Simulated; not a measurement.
# Ge2Ag2BaPt2O4, a composed functional: a self-consistent calculation at fixed positions

Program: an electronic-structure code (development build), plane waves with its own PAW datasets. The cell is a stack of two films. It was generated, and needn't be a real material.

## Input

Lengths are in Å, energies in eV and positions fractional. Keys for the starting density, mixing and convergence are left out.

```yaml
crystal:
  lattice:
    - [5.959641, -0.000139, -0.000731]
    - [-0.853181, -4.474935, -0.000653]
    - [-0.000941, 0.001299, 7.671152]
  atoms:
    - { symbol: Ge, position: [0.505486, 0.490613, 0.507477] }
    - { symbol: Ge, position: [0.796188, 0.131652, 0.066574] }
    - { symbol: Ag, position: [0.580967, 0.528719, 0.136624] }
    - { symbol: Ag, position: [0.732397, 0.101388, 0.435402] }
    - { symbol: Ba, position: [0.150435, 0.813189, 0.294438] }
    - { symbol: Pt, position: [0.335873, 0.168959, 0.678375] }
    - { symbol: Pt, position: [0.838896, 0.679966, 0.678521] }
    - { symbol: O, position: [0.148528, 0.519513, 0.771442] }
    - { symbol: O, position: [0.857836, 0.806051, 0.915695] }
    - { symbol: O, position: [0.660123, 0.308863, 0.764722] }
    - { symbol: O, position: [0.344497, 0.002499, 0.924552] }
kpoints:
  mp_grid: { grid: [3, 4, 3], shift: [0.5, 0.5, 0.0] }
magnetization:
  spin_polarized: false
scf:
  occupations: { method: fermi_dirac }
  lower_state_search: "off"
hamiltonian:
  pseudopotentials: { kind: paw }
  xc: { exchange: { rpw86: 0.82, b88: 0.18 }, correlation: pbesol }
basis:
  ecutwfc: 420
```

## Result

- Free energy: -57451.3853 eV per cell, -5222.8532 eV per atom (its zero depends on the PAW datasets)
- Energy extrapolated to zero smearing: -57451.2784 eV per cell
- Valence electrons: 136
- k-points at the start of the run: 18
- Spin: not polarised

Electrons near each atom are the smooth valence density's integral over a sphere (radii in Å: Ge 1.40, Ag 1.40, Ba 1.40, Pt 1.40, O 0.95). The spheres may overlap, only waves up to 11 Å⁻¹ are summed, and the values aren't ionic charges.

| Atom | Electrons |
|---|---|
| Ge 1 | 13.70 |
| Ge 2 | 12.79 |
| Ag 3 | 18.01 |
| Ag 4 | 18.09 |
| Ba 5 | 7.37 |
| Pt 6 | 17.23 |
| Pt 7 | 17.22 |
| O 8 | 5.37 |
| O 9 | 5.63 |
| O 10 | 5.62 |
| O 11 | 5.42 |

Long-wave Fourier components of the smooth valence density, as its integral over the cell times exp(-iG·r), in electrons:

| h k l | d, Å | Re | Im |
|---|---|---|---|
| 0 0 1 | 7.671 | -11.0 | 13.9 |
| 1 0 0 | 5.854 | -20.3 | 31.1 |
| 1 0 -1 | 4.654 | -5.19 | -5.62 |
| 1 0 1 | 4.653 | 18.4 | 7.92 |
| 0 1 0 | 4.475 | -3.44 | -9.12 |
| 1 -1 0 | 3.928 | 15.9 | -18.5 |
| 0 1 -1 | 3.866 | 0.57 | 7.24 |
| 0 1 1 | 3.865 | 2.64 | 3.39 |
| 0 0 2 | 3.836 | 1.75 | -19.8 |
| 1 -1 1 | 3.496 | 20.1 | 7.01 |
| 1 -1 -1 | 3.496 | -24.2 | -2.81 |
| 1 1 0 | 3.272 | 14.2 | 15.4 |
| 1 0 -2 | 3.209 | -15.3 | 5.63 |
| 1 0 2 | 3.208 | -3.81 | 27.3 |

This state isn't known to be the ground state.
